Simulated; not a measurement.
# Cs2CdCl4, BLYP: a self-consistent calculation at fixed positions

Program: an electronic-structure code (development build), plane waves with its own PAW datasets. The cell is strained, with displaced atoms. It was generated, and needn't be a real material.

## Input

Lengths are in Å, energies in eV and positions fractional. Keys for the starting density, mixing and convergence are left out.

```yaml
crystal:
  lattice:
    - [0.051221, 5.234592, 0.061918]
    - [5.261583, 0.051221, 0.012986]
    - [2.635565, 2.543556, -8.382387]
  atoms:
    - { symbol: Cs, position: [0.348544, 0.368037, 0.298055] }
    - { symbol: Cs, position: [0.643326, 0.520359, 0.733973] }
    - { symbol: Cd, position: [0.026909, 0.958575, 0.039813] }
    - { symbol: Cl, position: [0.196405, 0.148865, 0.705995] }
    - { symbol: Cl, position: [0.837704, 0.837857, 0.334927] }
    - { symbol: Cl, position: [0.54626, 0.913172, 0.990041] }
    - { symbol: Cl, position: [0.063446, 0.518483, 0.015226] }
kpoints:
  mp_grid: { grid: [4, 4, 2], shift: [0.5, 0.0, 0.0] }
magnetization:
  spin_polarized: false
scf:
  occupations: { method: fermi_dirac }
  lower_state_search: "off"
hamiltonian:
  pseudopotentials: { kind: paw }
  xc: blyp
total_charge: -1
basis:
  ecutwfc: 420
```

## Result

- Free energy: -23990.8880 eV per cell, -3427.2697 eV per atom (its zero depends on the PAW datasets)
- Energy extrapolated to zero smearing: -23990.8694 eV per cell
- Valence electrons: 67
- k-points at the start of the run: 16
- Spin: not polarised

Electrons near each atom are the smooth valence density's integral over a sphere (radii in Å: Cs 1.40, Cd 1.40, Cl 1.28). The spheres may overlap, only waves up to 11 Å⁻¹ are summed, and the values aren't ionic charges.

| Atom | Electrons |
|---|---|
| Cs 1 | 6.72 |
| Cs 2 | 6.73 |
| Cd 3 | 18.91 |
| Cl 4 | 6.25 |
| Cl 5 | 6.27 |
| Cl 6 | 6.30 |
| Cl 7 | 6.33 |

Long-wave Fourier components of the smooth valence density, as its integral over the cell times exp(-iG·r), in electrons:

| h k l | d, Å | Re | Im |
|---|---|---|---|
| 0 0 1 | 8.418 | 23.2 | -3.84 |
| 1 0 0 | 5.031 | 14.4 | -4.15 |
| 0 1 0 | 5.028 | 12.3 | 4.60 |
| 0 1 1 | 5.015 | 19.2 | 3.21 |
| 1 0 1 | 4.964 | 14.6 | -9.45 |
| 0 0 2 | 4.209 | 8.42 | -4.51 |
| 1 0 -1 | 3.873 | 14.1 | 2.33 |
| 0 1 -1 | 3.847 | 8.84 | 10.7 |
| 0 1 2 | 3.829 | 13.8 | 3.94 |
| 1 0 2 | 3.783 | 10.4 | -9.52 |
| 1 1 1 | 3.747 | 23.7 | -0.86 |
| 1 -1 0 | 3.675 | 22.5 | -5.38 |
| 1 1 0 | 3.449 | 3.53 | 3.03 |
| 1 1 2 | 3.397 | 0.01 | -4.58 |

This state isn't known to be the ground state.
